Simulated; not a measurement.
# ClSe, a composed functional: a self-consistent calculation at fixed positions

Program: an electronic-structure code (development build), plane waves with its own PAW datasets. The cell is a known structure type with other elements put in, at an estimated volume. It was generated, and needn't be a real material.

## Input

Lengths are in Å, energies in eV and positions fractional. Keys for the starting density, mixing and convergence are left out.

```yaml
crystal:
  lattice:
    - [0.0, 2.979442, 2.979442]
    - [2.979442, 0.0, 2.979442]
    - [2.979442, 2.979442, 0.0]
  atoms:
    - { symbol: Cl, position: [0.0, 0.0, 0.0] }
    - { symbol: Se, position: [0.5, 0.5, 0.5] }
kpoints:
  mp_grid: { grid: [5, 5, 5], shift: [0.0, 0.0, 0.0] }
magnetization:
  spin_polarized: false
scf:
  occupations: { method: gaussian, width: 0.016 }
  lower_state_search: "off"
hamiltonian:
  pseudopotentials: { kind: paw }
  xc:
    exchange: { pbe: { weight: 1.0, kappa: 0.742, mu: 0.1593 } }
    correlation: pbesol
basis:
  ecutwfc: 420
```

## Result

- Free energy: -6510.8105 eV per cell, -3255.4052 eV per atom (its zero depends on the PAW datasets)
- Energy extrapolated to zero smearing: -6510.8096 eV per cell
- Valence electrons: 23
- k-points at the start of the run: 10
- Spin: not polarised

Electrons near each atom are the smooth valence density's integral over a sphere (radii in Å: Cl 1.28, Se 1.40). The spheres may overlap, only waves up to 11 Å⁻¹ are summed, and the values aren't ionic charges.

| Atom | Electrons |
|---|---|
| Cl 1 | 5.94 |
| Se 2 | 14.52 |

Long-wave Fourier components of the smooth valence density, as the integral over the cell of the density times exp(-iG·r), in electrons:

| h k l | d, Å | Re | Im |
|---|---|---|---|
| 0 0 1 | 3.440 | -7.61 | 0.00 |
| 0 1 0 | 3.440 | -7.61 | 0.00 |
| 1 0 0 | 3.440 | -7.61 | 0.00 |
| 1 1 1 | 3.440 | -7.61 | 0.00 |
| 0 1 1 | 2.979 | 14.1 | 0.00 |
| 1 0 1 | 2.979 | 14.1 | 0.00 |
| 1 1 0 | 2.979 | 14.1 | 0.00 |
| 0 1 -1 | 2.107 | 9.78 | 0.00 |
| 1 0 -1 | 2.107 | 9.78 | 0.00 |
| 1 1 2 | 2.107 | 9.78 | 0.00 |
| 1 2 1 | 2.107 | 9.78 | 0.00 |
| 1 -1 0 | 2.107 | 9.78 | 0.00 |
| 2 1 1 | 2.107 | 9.78 | 0.00 |
| 0 1 2 | 1.797 | -6.11 | 0.00 |

This state isn't known to be the ground state.
